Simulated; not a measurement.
# RuMn3N, PBE: a self-consistent calculation at fixed positions

Program: an electronic-structure code (development build), plane waves with its own PAW datasets. The cell is a known structure type with other elements put in, at an estimated volume. It was generated, and needn't be a real material.

## Input

Lengths are in Å, energies in eV and positions fractional. Keys for the starting density, mixing and convergence are left out.

```yaml
crystal:
  lattice:
    - [3.8571, 0.0, 0.0]
    - [0.0, 3.8571, 0.0]
    - [0.0, 0.0, 3.8571]
  atoms:
    - { symbol: Ru, position: [0.0, 0.0, 0.0] }
    - { symbol: Mn, position: [0.0, 0.5, 0.5] }
    - { symbol: Mn, position: [0.5, 0.0, 0.5] }
    - { symbol: Mn, position: [0.5, 0.5, 0.0] }
    - { symbol: "N", position: [0.5, 0.5, 0.5] }
kpoints:
  mp_grid: { grid: [5, 5, 5], shift: [0.5, 0.5, 0.5] }
magnetization:
  spin_polarized: false
scf:
  occupations: { method: fermi_dirac, width: 0.0135 }
  lower_state_search: "off"
hamiltonian:
  pseudopotentials: { kind: paw }
  xc: pbe
basis:
  ecutwfc: 420
```

## Result

- Free energy: -17959.1505 eV per cell, -3591.8301 eV per atom (its zero depends on the PAW datasets)
- Energy extrapolated to zero smearing: -17959.1471 eV per cell
- Valence electrons: 66
- k-points at the start of the run: 10
- Spin: not polarised

Electrons near each atom are the smooth valence density's integral over a sphere (radii in Å: Ru 1.40, Mn 1.40, N 1.02). The spheres may overlap, only waves up to 11 Å⁻¹ are summed, and the values aren't ionic charges.

| Atom | Electrons |
|---|---|
| Ru 1 | 15.08 |
| Mn 2 | 15.14 |
| Mn 3 | 15.14 |
| Mn 4 | 15.14 |
| N 5 | 5.21 |

Long-wave Fourier components of the smooth valence density, as its integral over the cell times exp(-iG·r), in electrons:

| h k l | d, Å | Re | Im |
|---|---|---|---|
| 0 0 1 | 3.857 | -4.03 | 0.00 |
| 0 1 0 | 3.857 | -4.03 | 0.00 |
| 1 0 0 | 3.857 | -4.03 | 0.00 |
| 0 1 1 | 2.727 | 2.01 | 0.00 |
| 0 1 -1 | 2.727 | 2.01 | 0.00 |
| 1 0 1 | 2.727 | 2.01 | 0.00 |
| 1 0 -1 | 2.727 | 2.01 | 0.00 |
| 1 1 0 | 2.727 | 2.01 | 0.00 |
| 1 -1 0 | 2.727 | 2.01 | 0.00 |
| 1 1 1 | 2.227 | 29.1 | 0.00 |
| 1 1 -1 | 2.227 | 29.1 | 0.00 |
| 1 -1 1 | 2.227 | 29.1 | 0.00 |
| 1 -1 -1 | 2.227 | 29.1 | 0.00 |
| 0 0 2 | 1.929 | 28.8 | 0.00 |

This state isn't known to be the ground state.
